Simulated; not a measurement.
# Sr2H2I2ZrF6Cs2, a composed functional: a self-consistent calculation at fixed positions

Program: an electronic-structure code (development build), plane waves with its own PAW datasets. The cell is a stack of two films. It was generated, and needn't be a real material.

## Input

Lengths are in Å, energies in eV and positions fractional. Keys for the starting density, mixing and convergence are left out.

```yaml
crystal:
  lattice:
    - [4.877099, 0.037358, 0.084719]
    - [-0.059177, -7.589009, -0.128663]
    - [0.186085, 0.178408, 10.035527]
  atoms:
    - { symbol: Sr, position: [0.605386, 0.579385, 0.340591] }
    - { symbol: Sr, position: [0.100226, 0.175208, 0.115948] }
    - { symbol: H, position: [0.609432, 0.370924, 0.114614] }
    - { symbol: H, position: [0.102703, 0.373373, 0.328944] }
    - { symbol: I, position: [0.612985, 0.077836, 0.335949] }
    - { symbol: I, position: [0.096236, 0.674854, 0.112527] }
    - { symbol: Zr, position: [0.269353, 0.843583, 0.625028] }
    - { symbol: F, position: [0.469273, 0.599872, 0.698351] }
    - { symbol: F, position: [0.46313, 0.079689, 0.69746] }
    - { symbol: F, position: [0.455799, 0.343496, 0.955294] }
    - { symbol: F, position: [0.076945, 0.073623, 0.536998] }
    - { symbol: F, position: [0.065574, 0.845786, 0.772345] }
    - { symbol: F, position: [0.080689, 0.592685, 0.540842] }
    - { symbol: Cs, position: [0.957495, 0.340358, 0.784051] }
    - { symbol: Cs, position: [0.586636, 0.843841, 0.951725] }
kpoints:
  mp_grid: { grid: [4, 3, 2], shift: [0.0, 0.5, 0.0] }
magnetization:
  spin_polarized: false
scf:
  occupations: { method: fermi_dirac, width: 0.0355 }
  lower_state_search: "off"
hamiltonian:
  pseudopotentials: { kind: paw }
  xc: { exchange: slater, correlation: lda }
basis:
  ecutwfc: 420
```

## Result

- Free energy: -41492.8602 eV per cell, -2766.1907 eV per atom (its zero depends on the PAW datasets)
- Energy extrapolated to zero smearing: -41492.8530 eV per cell
- Valence electrons: 128
- k-points at the start of the run: 14
- Spin: not polarised

Electrons near each atom are the smooth valence density's integral over a sphere (radii in Å: Sr 1.40, H 0.66, I 1.40, Zr 1.40, F 0.96, Cs 1.40). The spheres may overlap, only waves up to 11 Å⁻¹ are summed, and the values aren't ionic charges.

| Atom | Electrons |
|---|---|
| Sr 1 | 7.92 |
| Sr 2 | 7.96 |
| H 3 | 0.52 |
| H 4 | 0.56 |
| I 5 | 15.06 |
| I 6 | 15.17 |
| Zr 7 | 10.39 |
| F 8 | 6.62 |
| F 9 | 6.64 |
| F 10 | 6.61 |
| F 11 | 6.61 |
| F 12 | 6.81 |
| F 13 | 6.61 |
| Cs 14 | 6.66 |
| Cs 15 | 6.72 |

Long-wave Fourier components of the smooth valence density, as its integral over the cell times exp(-iG·r), in electrons:

| h k l | d, Å | Re | Im |
|---|---|---|---|
| 0 0 1 | 10.026 | -2.59 | 3.42 |
| 0 1 0 | 7.585 | 8.23 | 11.0 |
| 0 1 -1 | 6.152 | -3.95 | -2.63 |
| 0 1 1 | 5.952 | -17.0 | 1.32 |
| 0 0 2 | 5.013 | -7.22 | -14.0 |
| 1 0 0 | 4.874 | -1.00 | -16.0 |
| 1 0 1 | 4.446 | 18.3 | -1.33 |
| 1 0 -1 | 4.324 | -9.18 | -0.92 |
| 0 1 -2 | 4.250 | -21.1 | -2.03 |
| 1 -1 0 | 4.128 | -17.0 | -7.09 |
| 0 1 2 | 4.118 | 11.3 | 3.60 |
| 1 1 0 | 4.074 | 5.96 | 9.77 |
| 1 -1 1 | 3.884 | 11.7 | 1.47 |
| 0 2 0 | 3.792 | -0.21 | -22.9 |

This state isn't known to be the ground state.
